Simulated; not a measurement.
# CdNa4P2, PBE: a self-consistent calculation at fixed positions

Program: an electronic-structure code (development build), plane waves with its own PAW datasets. The cell is strained, with displaced atoms. It was generated, and needn't be a real material.

## Input

Lengths are in Å, energies in eV and positions fractional. Keys for the starting density, mixing and convergence are left out.

```yaml
crystal:
  lattice:
    - [2.824711, 4.909323, 0.015944]
    - [-2.822582, 4.908094, -0.027581]
    - [-2.754379, 1.624981, 9.188739]
  atoms:
    - { symbol: Cd, position: [0.010682, 0.996056, 0.988852] }
    - { symbol: Na, position: [0.406682, 0.183824, 0.157952] }
    - { symbol: Na, position: [0.593853, 0.781986, 0.810016] }
    - { symbol: P, position: [0.071172, 0.849762, 0.243889] }
    - { symbol: P, position: [0.889917, 0.173794, 0.743418] }
    - { symbol: Na, position: [0.206715, 0.614824, 0.63565] }
    - { symbol: Na, position: [0.796348, 0.408726, 0.369611] }
kpoints:
  mp_grid: { grid: [4, 4, 2], shift: [0.0, 0.5, 0.5] }
magnetization:
  spin_polarized: false
scf:
  occupations: { method: fermi_dirac }
  lower_state_search: "off"
hamiltonian:
  pseudopotentials: { kind: paw }
  xc: pbe
basis:
  ecutwfc: 420
```

## Result

- Free energy: -15712.6158 eV per cell, -2244.6594 eV per atom (its zero depends on the PAW datasets)
- Energy extrapolated to zero smearing: -15712.6130 eV per cell
- Valence electrons: 66
- k-points at the start of the run: 16
- Spin: not polarised

Electrons near each atom are the smooth valence density's integral over a sphere (radii in Å: Cd 1.40, Na 1.40, P 1.39). The spheres may overlap, only waves up to 11 Å⁻¹ are summed, and the values aren't ionic charges.

| Atom | Electrons |
|---|---|
| Cd 1 | 18.98 |
| Na 2 | 8.15 |
| Na 3 | 8.15 |
| P 4 | 4.29 |
| P 5 | 4.38 |
| Na 6 | 8.13 |
| Na 7 | 8.12 |

Long-wave Fourier components of the smooth valence density, as its integral over the cell times exp(-iG·r), in electrons:

| h k l | d, Å | Re | Im |
|---|---|---|---|
| 0 0 1 | 9.212 | 15.3 | 2.27 |
| 1 1 0 | 4.835 | 16.9 | -2.13 |
| 1 0 0 | 4.831 | 14.4 | -0.40 |
| 0 1 1 | 4.807 | 13.6 | -0.95 |
| 0 1 0 | 4.634 | 12.8 | 1.50 |
| 1 1 1 | 4.622 | 8.39 | 2.75 |
| 0 0 2 | 4.606 | -0.90 | 0.02 |
| 1 0 -1 | 4.597 | 8.15 | -2.22 |
| 1 0 1 | 4.017 | 7.51 | -1.90 |
| 1 1 -1 | 4.006 | 6.29 | -2.31 |
| 0 1 2 | 3.967 | 8.95 | -2.73 |
| 0 1 -1 | 3.690 | 38.7 | -0.89 |
| 1 1 2 | 3.666 | 36.0 | 3.52 |
| 1 0 -2 | 3.643 | 36.5 | -5.63 |

This state isn't known to be the ground state.
